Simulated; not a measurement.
# DyH2, PBE +U: a self-consistent calculation at fixed positions

Program: an electronic-structure code (development build), plane waves with its own PAW datasets. The cell is a known structure type with other elements put in, then strained and with its atoms displaced. It was generated, and needn't be a real material.

## Input

Lengths are in Å, energies in eV and positions fractional. Keys for the starting density, mixing and convergence are left out.

```yaml
crystal:
  lattice:
    - [-0.005851, 2.684692, 2.704255]
    - [2.679198, -0.00042, 2.698823]
    - [2.674263, 2.674325, 0.004515]
  atoms:
    - { symbol: Dy, position: [0.988401, 0.034156, 0.986092], spin: 5.0 }
    - { symbol: H, position: [0.249702, 0.260269, 0.228475] }
    - { symbol: H, position: [0.73544, 0.75318, 0.765736] }
kpoints:
  mp_grid: { grid: [6, 6, 6], shift: [0.0, 0.5, 0.5] }
magnetization:
  spin_polarized: true
scf:
  occupations: { method: fermi_dirac }
hamiltonian:
  pseudopotentials: { kind: paw }
  xc: pbe
  hubbard:
    projectors: all-electron-ortho-atomic
    sites: [{ species: Dy, l: f, u_eff: 5.29 }]
basis:
  ecutwfc: 420
```

## Result

- Free energy: -10638.4320 eV per cell, -3546.1440 eV per atom (its zero depends on the PAW datasets)
- Energy extrapolated to zero smearing: -10638.4181 eV per cell
- Valence electrons: 22
- k-points at the start of the run: 108
- Spin: collinear
- Total spin moment of the cell: about 5.1 μB

Electrons near each atom are the smooth valence density's integral over a sphere (radii in Å: Dy 1.40, H 0.66). The spheres may overlap, only waves up to 11 Å⁻¹ are summed, and the values aren't ionic charges. The spin moments are the program's own, from other spheres that don't overlap.

| Atom | Electrons | Spin moment, μB |
|---|---|---|
| Dy 1 | 17.66 | 4.93 |
| H 2 | 0.67 | 0.00 |
| H 3 | 0.67 | -0.01 |

Eigenvalues of the Hubbard occupation matrices (spin up; spin down):

- Dy 1 4f: 1.00 1.00 1.00 1.00 1.00 1.00 1.00; 0.00 0.01 0.01 0.01 0.02 1.00 1.00

Long-wave Fourier components of the smooth valence density, as the integral over the cell of the density times exp(-iG·r), in electrons:

| h k l | d, Å | Re | Im |
|---|---|---|---|
| 1 0 0 | 3.110 | 12.6 | 0.92 |
| 0 1 0 | 3.102 | 12.4 | -2.71 |
| 1 1 1 | 3.101 | 12.6 | -0.69 |
| 0 0 1 | 3.094 | 12.8 | 1.11 |
| 1 1 0 | 2.699 | 10.1 | -1.64 |
| 1 0 1 | 2.680 | 9.96 | 1.75 |
| 0 1 1 | 2.680 | 10.0 | -1.43 |
| 2 1 1 | 1.905 | 8.89 | 0.21 |
| 1 0 -1 | 1.902 | 8.87 | -0.09 |
| 1 2 1 | 1.901 | 8.63 | -2.15 |
| 1 -1 0 | 1.899 | 8.51 | 2.33 |
| 0 1 -1 | 1.898 | 8.48 | -2.42 |
| 1 1 2 | 1.891 | 8.78 | 0.30 |
| 2 1 0 | 1.628 | 6.34 | -0.43 |

This state isn't known to be the ground state. An open f shell has many self-consistent states, and a run often ends in a higher one.
